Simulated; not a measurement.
# HfNi3, r2SCAN: a self-consistent calculation at fixed positions

Program: an electronic-structure code (development build), plane waves with its own PAW datasets. The cell is a known structure type with other elements put in, at an estimated volume. It was generated, and needn't be a real material.

## Input

Lengths are in Å, energies in eV and positions fractional. Keys for the starting density, mixing and convergence are left out.

```yaml
crystal:
  lattice:
    - [3.744577, 0.0, 0.0]
    - [0.0, 3.744577, 0.0]
    - [0.0, 0.0, 3.744577]
  atoms:
    - { symbol: Hf, position: [0.0, 0.0, 0.0] }
    - { symbol: Ni, position: [0.0, 0.5, 0.5] }
    - { symbol: Ni, position: [0.5, 0.0, 0.5] }
    - { symbol: Ni, position: [0.5, 0.5, 0.0] }
kpoints:
  mp_grid: { grid: [5, 5, 5], shift: [0.0, 0.0, 0.0] }
magnetization:
  spin_polarized: false
scf:
  occupations: { method: fermi_dirac }
  lower_state_search: "off"
hamiltonian:
  pseudopotentials: { kind: paw }
  xc: r2scan
basis:
  ecutwfc: 500
```

## Result

- Free energy: -33270.7476 eV per cell, -8317.6869 eV per atom (its zero depends on the PAW datasets)
- Energy extrapolated to zero smearing: -33270.7393 eV per cell
- Valence electrons: 80
- k-points at the start of the run: 10
- Spin: not polarised

Electrons near each atom are the smooth valence density's integral over a sphere (radii in Å: Hf 1.40, Ni 1.38). The spheres may overlap, only waves up to 11 Å⁻¹ are summed, and the values aren't ionic charges.

| Atom | Electrons |
|---|---|
| Hf 1 | 24.13 |
| Ni 2 | 17.84 |
| Ni 3 | 17.84 |
| Ni 4 | 17.84 |

Long-wave Fourier components of the smooth valence density, as the integral over the cell of the density times exp(-iG·r), in electrons:

| h k l | d, Å | Re | Im |
|---|---|---|---|
| 0 0 1 | 3.745 | 4.75 | 0.00 |
| 0 1 0 | 3.745 | 4.75 | 0.00 |
| 1 0 0 | 3.745 | 4.75 | 0.00 |
| 0 1 1 | 2.648 | 3.12 | 0.00 |
| 0 1 -1 | 2.648 | 3.12 | 0.00 |
| 1 0 1 | 2.648 | 3.12 | 0.00 |
| 1 0 -1 | 2.648 | 3.12 | 0.00 |
| 1 1 0 | 2.648 | 3.12 | 0.00 |
| 1 -1 0 | 2.648 | 3.12 | 0.00 |
| 1 1 1 | 2.162 | 46.6 | 0.00 |
| 1 1 -1 | 2.162 | 46.6 | 0.00 |
| 1 -1 1 | 2.162 | 46.6 | 0.00 |
| 1 -1 -1 | 2.162 | 46.6 | 0.00 |
| 0 0 2 | 1.872 | 40.8 | 0.00 |

This state isn't known to be the ground state. Spin polarisation was switched off, and a magnetic state may lie much lower.
